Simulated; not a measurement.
# Ti10Ru2Sb4, r2SCAN: a self-consistent calculation at fixed positions

Program: an electronic-structure code (development build), plane waves with its own PAW datasets. The cell is a slab in vacuum. It was generated, and needn't be a real material.

## Input

Lengths are in Å, energies in eV and positions fractional. Keys for the starting density, mixing and convergence are left out.

```yaml
crystal:
  lattice:
    - [5.297324, 0.0, 0.0]
    - [-2.676534, -7.460287, 0.0]
    - [0.0, 0.0, 23.19475751]
  atoms:
    - { symbol: Ti, position: [0.433256, 0.298016, 0.47427854] }
    - { symbol: Ti, position: [0.239152, 0.861979, 0.42445796] }
    - { symbol: Ti, position: [0.164454, 0.735264, 0.57537738] }
    - { symbol: Ti, position: [0.412856, 0.189353, 0.63353788] }
    - { symbol: Ti, position: [0.69771, 0.818209, 0.61456116] }
    - { symbol: Ti, position: [0.649049, 0.708103, 0.48565588] }
    - { symbol: Ti, position: [0.89597, 0.164874, 0.44030115] }
    - { symbol: Ti, position: [0.941239, 0.288822, 0.57323598] }
    - { symbol: Ti, position: [0.777161, 0.480734, 0.36646212] }
    - { symbol: Ti, position: [0.314387, 0.47435, 0.3695547] }
    - { symbol: Ru, position: [0.545122, 0.99255, 0.52087615] }
    - { symbol: Ru, position: [0.05938, 0.981558, 0.52490402] }
    - { symbol: Sb, position: [0.804557, 0.834741, 0.3769844] }
    - { symbol: Sb, position: [0.537125, 0.498072, 0.58075679] }
    - { symbol: Sb, position: [0.405117, 0.209699, 0.37032115] }
    - { symbol: Sb, position: [0.032964, 0.524778, 0.47981927] }
kpoints:
  mp_grid: { grid: [4, 3, 1], shift: [0.0, 0.0, 0.0] }
magnetization:
  spin_polarized: false
scf:
  occupations: { method: fermi_dirac }
  lower_state_search: "off"
hamiltonian:
  pseudopotentials: { kind: paw }
  xc: r2scan
efield:
  axis: 3
  dipole_correction: true
basis:
  ecutwfc: 500
```

## Result

- Free energy: -62815.9754 eV per cell, -3925.9985 eV per atom (its zero depends on the PAW datasets)
- Energy extrapolated to zero smearing: -62815.5755 eV per cell
- Valence electrons: 212
- k-points at the start of the run: 7
- Spin: not polarised

Electrons near each atom are the smooth valence density's integral over a sphere (radii in Å: Ti 1.40, Ru 1.40, Sb 1.40). The spheres may overlap, only waves up to 11 Å⁻¹ are summed, and the values aren't ionic charges.

| Atom | Electrons |
|---|---|
| Ti 1 | 10.91 |
| Ti 2 | 10.84 |
| Ti 3 | 10.87 |
| Ti 4 | 10.52 |
| Ti 5 | 10.76 |
| Ti 6 | 10.93 |
| Ti 7 | 10.79 |
| Ti 8 | 10.62 |
| Ti 9 | 11.09 |
| Ti 10 | 11.11 |
| Ru 11 | 15.23 |
| Ru 12 | 15.24 |
| Sb 13 | 13.34 |
| Sb 14 | 13.44 |
| Sb 15 | 13.65 |
| Sb 16 | 13.36 |

Long-wave Fourier components of the smooth valence density, as its integral over the cell times exp(-iG·r), in electrons:

| h k l | d, Å | Re | Im |
|---|---|---|---|
| 0 0 1 | 23.195 | -179 | -14.2 |
| 0 0 2 | 11.597 | 100 | 15.9 |
| 0 0 3 | 7.732 | -18.5 | -2.84 |
| 0 1 0 | 7.460 | 2.65 | -1.02 |
| 0 1 1 | 7.102 | -8.15 | 6.26 |
| 0 1 -1 | 7.102 | -1.51 | -8.88 |
| 0 1 2 | 6.274 | 15.3 | -2.68 |
| 0 1 -2 | 6.274 | 4.16 | 14.7 |
| 0 0 4 | 5.799 | -27.6 | -15.2 |
| 0 1 3 | 5.369 | -19.9 | -5.63 |
| 0 1 -3 | 5.369 | -7.47 | -11.0 |
| 1 -1 0 | 4.998 | 18.9 | -14.4 |
| 1 0 0 | 4.986 | -12.0 | 3.87 |
| 1 -1 1 | 4.886 | -17.2 | 4.58 |

This state isn't known to be the ground state.
